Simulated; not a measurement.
# H3EuLa, PBE: a self-consistent calculation at fixed positions

Program: an electronic-structure code (development build), plane waves with its own PAW datasets. The cell is a known structure type with other elements put in, at an estimated volume. It was generated, and needn't be a real material.

## Input

Lengths are in Å, energies in eV and positions fractional. Keys for the starting density, mixing and convergence are left out.

```yaml
crystal:
  lattice:
    - [4.195297, 0.0, 0.0]
    - [0.0, 4.195297, 0.0]
    - [0.0, 0.0, 4.195297]
  atoms:
    - { symbol: H, position: [0.5, 0.0, 0.0] }
    - { symbol: H, position: [0.0, 0.5, 0.0] }
    - { symbol: H, position: [0.0, 0.0, 0.5] }
    - { symbol: Eu, position: [0.0, 0.0, 0.0] }
    - { symbol: La, position: [0.5, 0.5, 0.5] }
kpoints:
  mp_grid: { grid: [4, 4, 4], shift: [0.5, 0.5, 0.5] }
magnetization:
  spin_polarized: false
scf:
  occupations: { method: fermi_dirac, width: 0.0226 }
  lower_state_search: "off"
hamiltonian:
  pseudopotentials: { kind: paw }
  xc: pbe
basis:
  ecutwfc: 420
```

## Result

- Free energy: -15058.6782 eV per cell, -3011.7356 eV per atom (its zero depends on the PAW datasets)
- Energy extrapolated to zero smearing: -15058.6571 eV per cell
- Valence electrons: 31
- k-points at the start of the run: 4
- Spin: not polarised

Electrons near each atom are the smooth valence density's integral over a sphere (radii in Å: H 0.66, Eu 1.40, La 1.40). The spheres may overlap, only waves up to 11 Å⁻¹ are summed, and the values aren't ionic charges.

| Atom | Electrons |
|---|---|
| H 1 | 0.67 |
| H 2 | 0.67 |
| H 3 | 0.67 |
| Eu 4 | 14.99 |
| La 5 | 8.16 |

Long-wave Fourier components of the smooth valence density, as its integral over the cell times exp(-iG·r), in electrons:

| h k l | d, Å | Re | Im |
|---|---|---|---|
| 0 0 1 | 4.195 | 6.96 | 0.00 |
| 0 1 0 | 4.195 | 6.96 | 0.00 |
| 1 0 0 | 4.195 | 6.96 | 0.00 |
| 0 1 1 | 2.966 | 12.6 | 0.00 |
| 0 1 -1 | 2.966 | 12.6 | 0.00 |
| 1 0 1 | 2.966 | 12.6 | 0.00 |
| 1 0 -1 | 2.966 | 12.6 | 0.00 |
| 1 1 0 | 2.966 | 12.6 | 0.00 |
| 1 -1 0 | 2.966 | 12.6 | 0.00 |
| 1 1 1 | 2.422 | 3.31 | 0.00 |
| 1 1 -1 | 2.422 | 3.31 | 0.00 |
| 1 -1 1 | 2.422 | 3.31 | 0.00 |
| 1 -1 -1 | 2.422 | 3.31 | 0.00 |
| 0 0 2 | 2.098 | 9.70 | 0.00 |

This state isn't known to be the ground state.
